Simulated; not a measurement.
# LiCs2F6Ga, PBE: a self-consistent calculation at fixed positions

Program: an electronic-structure code (development build), plane waves with its own PAW datasets. The cell is strained, with displaced atoms. It was generated, and needn't be a real material.

## Input

Lengths are in Å, energies in eV and positions fractional. Keys for the starting density, mixing and convergence are left out.

```yaml
crystal:
  lattice:
    - [2.934513, 5.439202, -0.086626]
    - [-3.089443, 5.528652, -0.151418]
    - [0.052734, -0.111857, 4.954422]
  atoms:
    - { symbol: Li, position: [0.991732, 0.000607, 0.493016] }
    - { symbol: Cs, position: [0.346898, 0.315476, 0.29597] }
    - { symbol: Cs, position: [0.650475, 0.669954, 0.73691] }
    - { symbol: F, position: [0.133168, 0.151295, 0.790516] }
    - { symbol: F, position: [0.746614, 0.079047, 0.766469] }
    - { symbol: F, position: [0.115728, 0.74758, 0.780096] }
    - { symbol: F, position: [0.259559, 0.860372, 0.229374] }
    - { symbol: F, position: [0.874553, 0.841761, 0.210395] }
    - { symbol: F, position: [0.83921, 0.303775, 0.245765] }
    - { symbol: Ga, position: [0.974688, 0.040562, 0.012119] }
kpoints:
  mp_grid: { grid: [4, 4, 4], shift: [0.0, 0.0, 0.0] }
magnetization:
  spin_polarized: false
scf:
  occupations: { method: fermi_dirac }
  lower_state_search: "off"
hamiltonian:
  pseudopotentials: { kind: paw }
  xc: pbe
basis:
  ecutwfc: 420
```

## Result

- Free energy: -20189.4002 eV per cell, -2018.9400 eV per atom (its zero depends on the PAW datasets)
- Energy extrapolated to zero smearing: -20189.4002 eV per cell
- Valence electrons: 76
- k-points at the start of the run: 36
- Spin: not polarised

Electrons near each atom are the smooth valence density's integral over a sphere (radii in Å: Li 1.40, Cs 1.40, F 0.96, Ga 1.40). The spheres may overlap, only waves up to 11 Å⁻¹ are summed, and the values aren't ionic charges.

| Atom | Electrons |
|---|---|
| Li 1 | 3.85 |
| Cs 2 | 6.70 |
| Cs 3 | 6.71 |
| F 4 | 6.73 |
| F 5 | 6.80 |
| F 6 | 6.76 |
| F 7 | 6.75 |
| F 8 | 6.73 |
| F 9 | 6.76 |
| Ga 10 | 14.01 |

Long-wave Fourier components of the smooth valence density, as its integral over the cell times exp(-iG·r), in electrons:

| h k l | d, Å | Re | Im |
|---|---|---|---|
| 1 1 0 | 5.478 | 21.1 | 0.01 |
| 0 1 0 | 5.341 | 22.9 | -0.42 |
| 1 0 0 | 5.215 | 23.2 | 2.73 |
| 0 0 1 | 4.950 | 12.5 | -0.77 |
| 1 1 -1 | 3.756 | 9.43 | 0.96 |
| 0 1 -1 | 3.704 | 12.9 | -2.62 |
| 1 0 -1 | 3.596 | 12.2 | 0.97 |
| 1 1 1 | 3.595 | 9.21 | -2.98 |
| 1 0 1 | 3.585 | 10.5 | 1.54 |
| 0 1 1 | 3.561 | 8.74 | 1.89 |
| 1 2 0 | 3.163 | 7.19 | 3.11 |
| 2 1 0 | 3.084 | 9.61 | 1.36 |
| 1 -1 0 | 3.011 | 10.6 | 1.63 |
| 2 2 0 | 2.739 | -6.69 | -2.56 |

This state isn't known to be the ground state.
